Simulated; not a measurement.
# O6V4, a composed functional: a self-consistent calculation at fixed positions

Program: an electronic-structure code (development build), plane waves with its own PAW datasets. The cell is strained, with displaced atoms. It was generated, and needn't be a real material.

## Input

Lengths are in Å, energies in eV and positions fractional. Keys for the starting density, mixing and convergence are left out.

```yaml
crystal:
  lattice:
    - [4.32907918, 2.4997775, -0.00085221]
    - [4.34451977, -2.52632471, 0.01094735]
    - [5.61368586, -0.00623654, -4.67212299]
  atoms:
    - { symbol: O, position: [0.20877608, 0.4993811, 0.24296794] }
    - { symbol: O, position: [0.49162148, 0.80688038, 0.26313539] }
    - { symbol: O, position: [0.81288054, 0.49258737, 0.75094512] }
    - { symbol: O, position: [0.4958638, 0.18893776, 0.7454412] }
    - { symbol: O, position: [0.18449839, 0.81109173, 0.75275904] }
    - { symbol: O, position: [0.81404952, 0.20516754, 0.23796898] }
    - { symbol: V, position: [0.77320511, 0.76972797, 0.9533492] }
    - { symbol: V, position: [0.23387091, 0.23282874, 0.54448204] }
    - { symbol: V, position: [0.2141083, 0.2265793, 0.05308289] }
    - { symbol: V, position: [0.76435829, 0.77707379, 0.45875893] }
kpoints:
  mp_grid: { grid: [3, 3, 2], shift: [0, 0, 0] }
magnetization:
  spin_polarized: false
scf:
  occupations: { method: fermi_dirac }
hamiltonian:
  pseudopotentials: { kind: paw }
  xc: { preset: r2scan0, exx: 0.214 }
total_charge: -1
basis:
  ecutwfc: 500
```

## Result

The hybrid ran on the mesh above. Its free energy and density were then corrected to a 5×5×4 mesh, by adding the change that an r2SCAN run showed between the two meshes.

- Free energy: -15054.9987 eV per cell, -1505.4999 eV per atom (its zero depends on the PAW datasets)
- Valence electrons: 89
- k-points at the start of the run: 10
- Spin: not polarised

Electrons near each atom are the smooth valence density's integral over a sphere (radii in Å: O 0.95, V 1.40). The spheres may overlap, only waves up to 11 Å⁻¹ are summed, and the values aren't ionic charges.

| Atom | Electrons |
|---|---|
| O 1 | 5.82 |
| O 2 | 5.78 |
| O 3 | 5.84 |
| O 4 | 5.79 |
| O 5 | 6.29 |
| O 6 | 6.36 |
| V 7 | 14.28 |
| V 8 | 14.28 |
| V 9 | 14.58 |
| V 10 | 14.09 |

Long-wave Fourier components of the smooth valence density, as its integral over the cell times exp(-iG·r), in electrons:

| h k l | d, Å | Re | Im |
|---|---|---|---|
| 0 0 1 | 4.679 | -0.12 | -0.16 |
| 1 1 1 | 4.185 | 0.02 | -1.82 |
| 0 1 1 | 4.136 | -0.86 | -0.02 |
| 1 0 1 | 4.127 | 1.04 | 0.72 |
| 0 1 0 | 3.741 | 2.15 | -0.40 |
| 1 0 0 | 3.713 | 2.51 | -0.44 |
| 1 1 2 | 3.627 | -37.6 | 0.49 |
| 1 1 0 | 2.778 | -27.3 | -0.82 |
| 1 0 2 | 2.709 | -10.6 | -0.09 |
| 0 1 2 | 2.704 | -12.3 | 1.19 |
| 1 -1 0 | 2.513 | 17.3 | 0.77 |
| 1 2 2 | 2.511 | -6.07 | -0.14 |
| 2 1 2 | 2.498 | -8.13 | 0.23 |
| 0 1 -1 | 2.385 | 0.15 | -0.55 |

This state isn't known to be the ground state.
